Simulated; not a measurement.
# B2YRh3, r2SCAN with spin-orbit coupling: a self-consistent calculation at fixed positions

Program: an electronic-structure code (development build), plane waves with its own PAW datasets. The cell is a known structure type with other elements put in, at an estimated volume. It was generated, and needn't be a real material.

## Input

Lengths are in Å, energies in eV and positions fractional. Keys for the starting density, mixing and convergence are left out.

```yaml
crystal:
  lattice:
    - [2.680062, 4.636823, 0.0]
    - [2.680062, -4.636823, 0.0]
    - [0.020278, 0.0, -3.057925]
  atoms:
    - { symbol: B, position: [0.332, 0.668, 0.0] }
    - { symbol: B, position: [0.668, 0.332, 0.0] }
    - { symbol: "Y", position: [0.0, 0.0, 0.0] }
    - { symbol: Rh, position: [0.5, 0.0, 0.5] }
    - { symbol: Rh, position: [0.0, 0.5, 0.5] }
    - { symbol: Rh, position: [0.5, 0.5, 0.5] }
kpoints:
  mp_grid: { grid: [4, 4, 6], shift: [0.5, 0.5, 0.0] }
magnetization:
  noncollinear: true
  spin_orbit: true
scf:
  occupations: { method: fermi_dirac }
hamiltonian:
  pseudopotentials: { kind: paw_fr }
  xc: r2scan
basis:
  ecutwfc: 500
```

## Result

- Free energy: -23397.9655 eV per cell, -3899.6609 eV per atom (its zero depends on the PAW datasets)
- Energy extrapolated to zero smearing: -23397.9304 eV per cell
- Valence electrons: 68
- k-points at the start of the run: 32
- Spin: spinor wavefunctions, with every site's spin moment under 0.01 μB

Electrons near each atom are the smooth valence density's integral over a sphere (radii in Å: B 1.15, Y 1.40, Rh 1.40). The spheres may overlap, only waves up to 11 Å⁻¹ are summed, and the values aren't ionic charges.

| Atom | Electrons |
|---|---|
| B 1 | 3.12 |
| B 2 | 3.12 |
| Y 3 | 8.95 |
| Rh 4 | 16.80 |
| Rh 5 | 16.80 |
| Rh 6 | 16.78 |

Long-wave Fourier components of the smooth valence density, as the integral over the cell of the density times exp(-iG·r), in electrons:

| h k l | d, Å | Re | Im |
|---|---|---|---|
| 0 1 0 | 4.641 | -8.28 | 0.00 |
| 1 0 0 | 4.641 | -8.28 | 0.00 |
| 1 -1 0 | 4.637 | -8.37 | 0.00 |
| 0 0 1 | 3.058 | -24.5 | 0.00 |
| 1 1 0 | 2.680 | -3.10 | 0.00 |
| 1 -2 0 | 2.678 | -3.11 | 0.00 |
| 2 -1 0 | 2.678 | -3.11 | 0.00 |
| 0 1 1 | 2.560 | 12.5 | 0.00 |
| 1 0 1 | 2.560 | 12.5 | 0.00 |
| 1 -1 1 | 2.553 | 12.4 | 0.00 |
| 1 -1 -1 | 2.553 | 12.4 | 0.00 |
| 0 1 -1 | 2.547 | 12.4 | 0.00 |
| 1 0 -1 | 2.547 | 12.4 | 0.00 |
| 0 2 0 | 2.320 | 27.4 | 0.00 |

This state isn't known to be the ground state.
